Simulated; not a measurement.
# F6TiK2, PBE: a self-consistent calculation at fixed positions

Program: an electronic-structure code (development build), plane waves with its own PAW datasets. The cell is a slab in vacuum. It was generated, and needn't be a real material.

## Input

Lengths are in Å, energies in eV and positions fractional. Keys for the starting density, mixing and convergence are left out.

```yaml
crystal:
  lattice:
    - [5.510302, 0.0, 0.0]
    - [-2.626692, -6.736755, 0.0]
    - [0.0, 0.0, 11.159155]
  atoms:
    - { symbol: F, position: [0.060314, 0.676449, 0.102729] }
    - { symbol: F, position: [0.939146, 0.918163, 0.246625] }
    - { symbol: F, position: [0.624519, 0.695914, 0.115995] }
    - { symbol: F, position: [0.783185, 0.068091, 0.04763] }
    - { symbol: F, position: [0.241525, 0.072098, 0.04006] }
    - { symbol: F, position: [0.688844, 0.365126, 0.188865] }
    - { symbol: Ti, position: [0.7717, 0.632578, 0.23504] }
    - { symbol: K, position: [0.142518, 0.331964, 0.215303] }
    - { symbol: K, position: [0.459838, 0.970714, 0.250867] }
kpoints:
  mp_grid: { grid: [4, 3, 1], shift: [0.0, 0.0, 0.0] }
magnetization:
  spin_polarized: false
scf:
  occupations: { method: fermi_dirac }
  lower_state_search: "off"
hamiltonian:
  pseudopotentials: { kind: paw }
  xc: pbe
basis:
  ecutwfc: 420
```

## Result

- Free energy: -10426.3934 eV per cell, -1158.4882 eV per atom (its zero depends on the PAW datasets)
- Energy extrapolated to zero smearing: -10426.2503 eV per cell
- Valence electrons: 72
- k-points at the start of the run: 7
- Spin: not polarised

Electrons near each atom are the smooth valence density's integral over a sphere (radii in Å: F 0.96, Ti 1.40, K 1.40). The spheres may overlap, only waves up to 11 Å⁻¹ are summed, and the values aren't ionic charges.

| Atom | Electrons |
|---|---|
| F 1 | 6.58 |
| F 2 | 6.68 |
| F 3 | 6.69 |
| F 4 | 6.48 |
| F 5 | 6.47 |
| F 6 | 6.68 |
| Ti 7 | 11.86 |
| K 8 | 7.81 |
| K 9 | 7.82 |

Long-wave Fourier components of the smooth valence density, as its integral over the cell times exp(-iG·r), in electrons:

| h k l | d, Å | Re | Im |
|---|---|---|---|
| 0 0 1 | 11.159 | 30.3 | -53.4 |
| 0 1 0 | 6.737 | 5.51 | 7.19 |
| 0 1 1 | 5.767 | 12.0 | 2.48 |
| 0 1 -1 | 5.767 | -2.50 | 0.23 |
| 0 0 2 | 5.580 | -20.8 | -29.6 |
| 1 0 0 | 5.134 | 5.72 | 12.7 |
| 1 -1 0 | 5.066 | 8.01 | -8.87 |
| 1 0 1 | 4.664 | 15.3 | -0.41 |
| 1 0 -1 | 4.664 | -8.60 | 6.84 |
| 1 -1 1 | 4.613 | -5.62 | -8.95 |
| 1 -1 -1 | 4.613 | 9.98 | 4.26 |
| 0 1 2 | 4.297 | 12.7 | -0.57 |
| 0 1 -2 | 4.297 | 4.43 | -8.65 |
| 1 0 2 | 3.778 | 5.72 | -11.8 |

This state isn't known to be the ground state.
